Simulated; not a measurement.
# Na2CdBi, r2SCAN: a self-consistent calculation at fixed positions

Program: an electronic-structure code (development build), plane waves with its own PAW datasets. The cell is a known structure type with other elements put in, then strained and with its atoms displaced. It was generated, and needn't be a real material.

## Input

Lengths are in Å, energies in eV and positions fractional. Keys for the starting density, mixing and convergence are left out.

```yaml
crystal:
  lattice:
    - [-0.060627, 3.560539, 3.572106]
    - [3.536381, -0.045723, 3.557203]
    - [3.522992, 3.532246, -0.032334]
  atoms:
    - { symbol: Na, position: [0.491868, 0.431367, 0.511866] }
    - { symbol: Cd, position: [0.765445, 0.788849, 0.764956] }
    - { symbol: Bi, position: [0.034335, 0.981951, 0.028163] }
    - { symbol: Na, position: [0.210253, 0.238169, 0.244066] }
kpoints:
  mp_grid: { grid: [4, 4, 5], shift: [0.0, 0.5, 0.5] }
magnetization:
  spin_polarized: false
scf:
  occupations: { method: fermi_dirac, width: 0.0233 }
  lower_state_search: "off"
hamiltonian:
  pseudopotentials: { kind: paw }
  xc: r2scan
basis:
  ecutwfc: 500
```

## Result

- Free energy: -23656.5429 eV per cell, -5914.1357 eV per atom (its zero depends on the PAW datasets)
- Energy extrapolated to zero smearing: -23656.5418 eV per cell
- Valence electrons: 53
- k-points at the start of the run: 40
- Spin: not polarised

Electrons near each atom are the smooth valence density's integral over a sphere (radii in Å: Na 1.40, Cd 1.40, Bi 1.40). The spheres may overlap, only waves up to 11 Å⁻¹ are summed, and the values aren't ionic charges.

| Atom | Electrons |
|---|---|
| Na 1 | 8.37 |
| Cd 2 | 18.81 |
| Bi 3 | 13.01 |
| Na 4 | 8.44 |

Long-wave Fourier components of the smooth valence density, as its integral over the cell times exp(-iG·r), in electrons:

| h k l | d, Å | Re | Im |
|---|---|---|---|
| 1 0 0 | 4.162 | 6.26 | 6.12 |
| 0 1 0 | 4.139 | 8.21 | 6.25 |
| 0 0 1 | 4.118 | 4.73 | 7.21 |
| 1 1 1 | 4.069 | -6.10 | -13.3 |
| 1 1 0 | 3.581 | -5.20 | 5.06 |
| 1 0 1 | 3.569 | -5.69 | -2.94 |
| 0 1 1 | 3.559 | -5.10 | 6.03 |
| 1 -1 0 | 2.547 | 29.5 | -1.51 |
| 1 0 -1 | 2.541 | 30.4 | 1.79 |
| 0 1 -1 | 2.534 | 29.3 | 3.24 |
| 2 1 1 | 2.521 | 26.3 | -2.75 |
| 1 2 1 | 2.508 | 24.8 | -1.26 |
| 1 1 2 | 2.494 | 27.0 | -4.24 |
| 1 -1 -1 | 2.167 | 1.18 | -3.30 |

This state isn't known to be the ground state.
